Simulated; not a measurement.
# Sc2Ta6, a composed functional: a self-consistent calculation at fixed positions

Program: an electronic-structure code (development build), plane waves with its own PAW datasets. The cell is a known structure type with other elements put in, at an estimated volume. It was generated, and needn't be a real material.

## Input

Lengths are in Å, energies in eV and positions fractional. Keys for the starting density, mixing and convergence are left out.

```yaml
crystal:
  lattice:
    - [6.563635, 0.0, 0.0]
    - [-3.281817, 5.684277, 0.0]
    - [0.0, 0.0, 3.769198]
  atoms:
    - { symbol: Sc, position: [0.3333, 0.6667, 0.25] }
    - { symbol: Sc, position: [0.6666, 0.3333, 0.75] }
    - { symbol: Ta, position: [0.375, 0.292, 0.25] }
    - { symbol: Ta, position: [0.083, 0.375, 0.75] }
    - { symbol: Ta, position: [0.708, 0.083, 0.25] }
    - { symbol: Ta, position: [0.625, 0.708, 0.75] }
    - { symbol: Ta, position: [0.917, 0.625, 0.25] }
    - { symbol: Ta, position: [0.292, 0.917, 0.75] }
kpoints:
  mp_grid: { grid: [2, 2, 3], shift: [0, 0, 0] }
magnetization:
  spin_polarized: false
scf:
  occupations: { method: fermi_dirac }
hamiltonian:
  pseudopotentials: { kind: paw }
  xc: { preset: r2scan0, exx: 0.077 }
basis:
  ecutwfc: 500
```

## Result

The hybrid ran on the mesh above. Its free energy and density were then corrected to a 3×3×5 mesh, by adding the change that an r2SCAN run showed between the two meshes.

- Free energy: -63928.3287 eV per cell, -7991.0411 eV per atom (its zero depends on the PAW datasets)
- Valence electrons: 100
- k-points at the start of the run: 8
- Spin: not polarised

Electrons near each atom are the smooth valence density's integral over a sphere (radii in Å: Sc 1.40, Ta 1.40). The spheres may overlap, only waves up to 11 Å⁻¹ are summed, and the values aren't ionic charges.

| Atom | Electrons |
|---|---|
| Sc 1 | 10.76 |
| Sc 2 | 10.76 |
| Ta 3 | 11.40 |
| Ta 4 | 11.40 |
| Ta 5 | 11.40 |
| Ta 6 | 11.40 |
| Ta 7 | 11.40 |
| Ta 8 | 11.40 |

Long-wave Fourier components of the smooth valence density, as its integral over the cell times exp(-iG·r), in electrons:

| h k l | d, Å | Re | Im |
|---|---|---|---|
| 0 1 0 | 5.684 | -11.4 | 0.00 |
| 1 0 0 | 5.684 | -11.4 | 0.00 |
| 1 -1 0 | 5.684 | -11.4 | 0.00 |
| 1 1 0 | 3.282 | -3.65 | 0.00 |
| 1 -2 0 | 3.282 | -3.65 | 0.00 |
| 2 -1 0 | 3.282 | -3.65 | 0.01 |
| 0 1 1 | 3.141 | 1.01 | 0.00 |
| 0 1 -1 | 3.141 | -1.01 | 0.00 |
| 1 0 1 | 3.141 | -1.01 | 0.00 |
| 1 0 -1 | 3.141 | 1.01 | 0.00 |
| 1 -1 1 | 3.141 | 1.01 | 0.00 |
| 1 -1 -1 | 3.141 | -1.01 | 0.00 |
| 0 2 0 | 2.842 | -10.5 | 0.00 |
| 2 0 0 | 2.842 | -10.5 | 0.00 |

This state isn't known to be the ground state.
